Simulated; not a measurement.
# CaBi2Ge6, PBE: a self-consistent calculation at fixed positions

Program: an electronic-structure code (development build), plane waves with its own PAW datasets. The cell is a known structure type with other elements put in, then strained and with its atoms displaced. It was generated, and needn't be a real material.

## Input

Lengths are in Å, energies in eV and positions fractional. Keys for the starting density, mixing and convergence are left out.

```yaml
crystal:
  lattice:
    - [6.062111, 0.011183, 0.000545]
    - [-3.021371, 5.260025, -0.002133]
    - [0.000522, -0.002058, 5.810753]
  atoms:
    - { symbol: Ca, position: [0.997137, 0.998758, 0.004664] }
    - { symbol: Bi, position: [0.335217, 0.665196, 0.493457] }
    - { symbol: Bi, position: [0.684081, 0.363512, 0.509011] }
    - { symbol: Ge, position: [0.36407, 0.983575, 0.300308] }
    - { symbol: Ge, position: [0.002648, 0.375617, 0.308179] }
    - { symbol: Ge, position: [0.620261, 0.607933, 0.270693] }
    - { symbol: Ge, position: [0.031113, 0.635155, 0.697145] }
    - { symbol: Ge, position: [0.640833, 0.99551, 0.725712] }
    - { symbol: Ge, position: [0.387615, 0.389115, 0.735959] }
kpoints:
  mp_grid: { grid: [4, 4, 3], shift: [0.5, 0.0, 0.0] }
magnetization:
  spin_polarized: false
scf:
  occupations: { method: gaussian, width: 0.1943 }
  lower_state_search: "off"
hamiltonian:
  pseudopotentials: { kind: paw }
  xc: pbe
basis:
  ecutwfc: 420
```

## Result

- Free energy: -52352.8049 eV per cell, -5816.9783 eV per atom (its zero depends on the PAW datasets)
- Energy extrapolated to zero smearing: -52352.7601 eV per cell
- Valence electrons: 124
- k-points at the start of the run: 24
- Spin: not polarised

Electrons near each atom are the smooth valence density's integral over a sphere (radii in Å: Ca 1.40, Bi 1.40, Ge 1.40). The spheres may overlap, only waves up to 11 Å⁻¹ are summed, and the values aren't ionic charges.

| Atom | Electrons |
|---|---|
| Ca 1 | 8.61 |
| Bi 2 | 14.36 |
| Bi 3 | 14.10 |
| Ge 4 | 13.47 |
| Ge 5 | 13.72 |
| Ge 6 | 13.55 |
| Ge 7 | 13.89 |
| Ge 8 | 13.22 |
| Ge 9 | 13.38 |

Long-wave Fourier components of the smooth valence density, as its integral over the cell times exp(-iG·r), in electrons:

| h k l | d, Å | Re | Im |
|---|---|---|---|
| 0 0 1 | 5.811 | -33.2 | 0.61 |
| 0 1 0 | 5.266 | -16.9 | 3.29 |
| 1 0 0 | 5.262 | -12.4 | -1.08 |
| 1 -1 0 | 5.245 | -12.9 | 1.55 |
| 0 1 -1 | 3.903 | 19.8 | -2.20 |
| 1 0 -1 | 3.901 | 14.0 | 1.95 |
| 0 1 1 | 3.901 | 20.5 | -0.95 |
| 1 0 1 | 3.900 | 12.7 | 0.58 |
| 1 -1 1 | 3.895 | 20.3 | 0.56 |
| 1 -1 -1 | 3.893 | 24.5 | 1.09 |
| 1 1 0 | 3.043 | 0.28 | -1.20 |
| 1 -2 0 | 3.033 | -7.15 | 4.53 |
| 2 -1 0 | 3.031 | -10.3 | 3.55 |
| 0 0 2 | 2.905 | -29.2 | 3.46 |

This state isn't known to be the ground state.
